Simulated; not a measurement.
# Sc, r2SCANh: a self-consistent calculation at fixed positions

Program: an electronic-structure code (development build), plane waves with its own PAW datasets. The cell is a known structure type with other elements put in, then strained and with its atoms displaced. It was generated, and needn't be a real material.

## Input

Lengths are in Å, energies in eV and positions fractional. Keys for the starting density, mixing and convergence are left out.

```yaml
crystal:
  lattice:
    - [0.009898, 2.168987, 2.266807]
    - [2.23866, -0.00898, 2.285685]
    - [2.236474, 2.185679, -0.006794]
  atoms:
    - { symbol: Sc, position: [0.995403, 0.083894, 0.909316] }
kpoints:
  mp_grid: { grid: [4, 4, 4], shift: [0, 0, 0] }
magnetization:
  spin_polarized: false
scf:
  occupations: { method: gaussian, width: 0.2482 }
hamiltonian:
  pseudopotentials: { kind: paw }
  xc: r2scanh
basis:
  ecutwfc: 500
```

## Result

The hybrid ran on the mesh above. Its free energy and density were then corrected to a 7×7×7 mesh, by adding the change that an r2SCAN run showed between the two meshes.

- Free energy: -2140.1119 eV per cell, -2140.1119 eV per atom (its zero depends on the PAW datasets)
- Valence electrons: 11
- k-points at the start of the run: 36
- Spin: not polarised

Electrons near each atom are the smooth valence density's integral over a sphere (radii in Å: Sc 1.40). The spheres may overlap, only waves up to 11 Å⁻¹ are summed, and the values aren't ionic charges.

| Atom | Electrons |
|---|---|
| Sc 1 | 9.54 |

Long-wave Fourier components of the smooth valence density, as its integral over the cell times exp(-iG·r), in electrons:

| h k l | d, Å | Re | Im |
|---|---|---|---|
| 0 1 0 | 2.587 | 4.68 | -2.72 |
| 0 0 1 | 2.584 | 4.56 | 2.92 |
| 1 1 1 | 2.573 | 5.38 | 0.39 |
| 1 0 0 | 2.558 | 5.36 | 0.15 |
| 1 1 0 | 2.280 | 4.22 | -2.30 |
| 0 1 1 | 2.233 | 4.71 | 0.20 |
| 1 0 1 | 2.182 | 3.81 | 2.60 |
| 1 2 1 | 1.599 | 2.54 | -1.24 |
| 1 0 -1 | 1.591 | 2.39 | -1.44 |
| 0 1 -1 | 1.585 | 1.26 | -2.46 |
| 2 1 1 | 1.567 | 2.67 | 0.27 |
| 1 1 2 | 1.563 | 2.14 | 1.60 |
| 1 -1 0 | 1.558 | 2.25 | 1.40 |
| 1 2 0 | 1.372 | 0.97 | -1.60 |

This state isn't known to be the ground state.
